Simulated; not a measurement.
# Pb2Y, r2SCAN: a self-consistent calculation at fixed positions

Program: an electronic-structure code (development build), plane waves with its own PAW datasets. The cell is a crystal's, with a point defect. It was generated, and needn't be a real material.

## Input

Lengths are in Å, energies in eV and positions fractional. Keys for the starting density, mixing and convergence are left out.

```yaml
crystal:
  lattice:
    - [4.727545, -0.039501, 0.097997]
    - [-0.039501, 5.034799, 0.046101]
    - [0.097997, 0.046101, 4.867736]
  atoms:
    - { symbol: Pb, position: [0.012691, 0.545847, 0.52789] }
    - { symbol: Pb, position: [0.424379, 0.504381, 0.978512] }
    - { symbol: "Y", position: [0.985404, 0.018051, 0.06355] }
kpoints:
  mp_grid: { grid: [4, 4, 4], shift: [0.0, 0.5, 0.0] }
magnetization:
  spin_polarized: false
scf:
  occupations: { method: fermi_dirac }
  lower_state_search: "off"
hamiltonian:
  pseudopotentials: { kind: paw }
  xc: r2scan
basis:
  ecutwfc: 500
```

## Result

- Free energy: -27701.9578 eV per cell, -9233.9859 eV per atom (its zero depends on the PAW datasets)
- Energy extrapolated to zero smearing: -27701.9348 eV per cell
- Valence electrons: 39
- k-points at the start of the run: 32
- Spin: not polarised

Electrons near each atom are the smooth valence density's integral over a sphere (radii in Å: Pb 1.40, Y 1.40). The spheres may overlap, only waves up to 11 Å⁻¹ are summed, and the values aren't ionic charges.

| Atom | Electrons |
|---|---|
| Pb 1 | 12.05 |
| Pb 2 | 12.07 |
| Y 3 | 8.65 |

Long-wave Fourier components of the smooth valence density, as its integral over the cell times exp(-iG·r), in electrons:

| h k l | d, Å | Re | Im |
|---|---|---|---|
| 0 1 0 | 5.034 | -13.6 | 2.51 |
| 0 0 1 | 4.864 | 7.21 | 0.33 |
| 1 0 0 | 4.724 | 8.69 | -5.04 |
| 0 1 1 | 3.532 | 4.36 | -7.76 |
| 1 -1 0 | 3.474 | 4.93 | 3.50 |
| 0 1 -1 | 3.465 | 5.68 | 2.05 |
| 1 0 1 | 3.461 | -9.75 | -4.63 |
| 1 1 0 | 3.416 | 5.52 | 6.55 |
| 1 0 -1 | 3.321 | -11.0 | -0.88 |
| 1 1 1 | 2.853 | 16.4 | -1.78 |
| 1 -1 1 | 2.850 | 17.5 | 3.48 |
| 1 -1 -1 | 2.804 | 16.9 | 7.85 |
| 1 1 -1 | 2.741 | 17.4 | 2.51 |
| 0 2 0 | 2.517 | 14.8 | -4.47 |

This state isn't known to be the ground state.
